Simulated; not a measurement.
# Ti2S6Ba2, r2SCAN: a self-consistent calculation at fixed positions

Program: an electronic-structure code (development build), plane waves with its own PAW datasets. The cell is strained, with displaced atoms. It was generated, and needn't be a real material.

## Input

Lengths are in Å, energies in eV and positions fractional. Keys for the starting density, mixing and convergence are left out.

```yaml
crystal:
  lattice:
    - [7.057949, -0.033026, 0.017962]
    - [-3.557576, 6.06233, -0.112762]
    - [0.015415, -0.102843, 5.967312]
  atoms:
    - { symbol: Ti, position: [0.983645, 0.032618, 0.991708] }
    - { symbol: Ti, position: [0.022323, 0.025549, 0.510925] }
    - { symbol: S, position: [0.198695, 0.333645, 0.270459] }
    - { symbol: S, position: [0.83436, 0.15448, 0.759745] }
    - { symbol: S, position: [0.665771, 0.834416, 0.240013] }
    - { symbol: S, position: [0.811611, 0.667677, 0.76913] }
    - { symbol: S, position: [0.154117, 0.839918, 0.252117] }
    - { symbol: S, position: [0.310979, 0.152479, 0.76335] }
    - { symbol: Ba, position: [0.315168, 0.656805, 0.703646] }
    - { symbol: Ba, position: [0.682991, 0.338796, 0.243314] }
kpoints:
  mp_grid: { grid: [3, 3, 3], shift: [0.0, 0.5, 0.0] }
magnetization:
  spin_polarized: false
scf:
  occupations: { method: fermi_dirac, width: 0.012 }
  lower_state_search: "off"
hamiltonian:
  pseudopotentials: { kind: paw }
  xc: r2scan
basis:
  ecutwfc: 500
```

## Result

- Free energy: -22390.9473 eV per cell, -2239.0947 eV per atom (its zero depends on the PAW datasets)
- Energy extrapolated to zero smearing: -22390.9473 eV per cell
- Valence electrons: 80
- k-points at the start of the run: 14
- Spin: not polarised

Electrons near each atom are the smooth valence density's integral over a sphere (radii in Å: Ti 1.40, S 1.32, Ba 1.40). The spheres may overlap, only waves up to 11 Å⁻¹ are summed, and the values aren't ionic charges.

| Atom | Electrons |
|---|---|
| Ti 1 | 11.06 |
| Ti 2 | 10.95 |
| S 3 | 5.39 |
| S 4 | 5.49 |
| S 5 | 5.29 |
| S 6 | 5.27 |
| S 7 | 5.30 |
| S 8 | 5.41 |
| Ba 9 | 7.27 |
| Ba 10 | 7.26 |

Long-wave Fourier components of the smooth valence density, as the integral over the cell of the density times exp(-iG·r), in electrons:

| h k l | d, Å | Re | Im |
|---|---|---|---|
| 1 -1 0 | 6.119 | 19.6 | 3.21 |
| 1 0 0 | 6.070 | 19.0 | -0.64 |
| 0 1 0 | 6.043 | 18.3 | -3.29 |
| 0 0 1 | 5.965 | -0.82 | 0.84 |
| 0 1 -1 | 4.320 | 3.39 | -2.76 |
| 1 -1 1 | 4.318 | -2.84 | 1.73 |
| 1 0 -1 | 4.282 | -2.19 | 3.24 |
| 1 0 1 | 4.227 | 3.03 | 6.76 |
| 1 -1 -1 | 4.226 | 3.76 | -0.80 |
| 0 1 1 | 4.174 | -0.96 | 0.06 |
| 2 -1 0 | 3.529 | 16.9 | 0.77 |
| 1 -2 0 | 3.513 | 16.9 | 5.37 |
| 1 1 0 | 3.485 | 17.4 | -3.23 |
| 1 -2 1 | 3.071 | -1.52 | 2.90 |

This state isn't known to be the ground state.
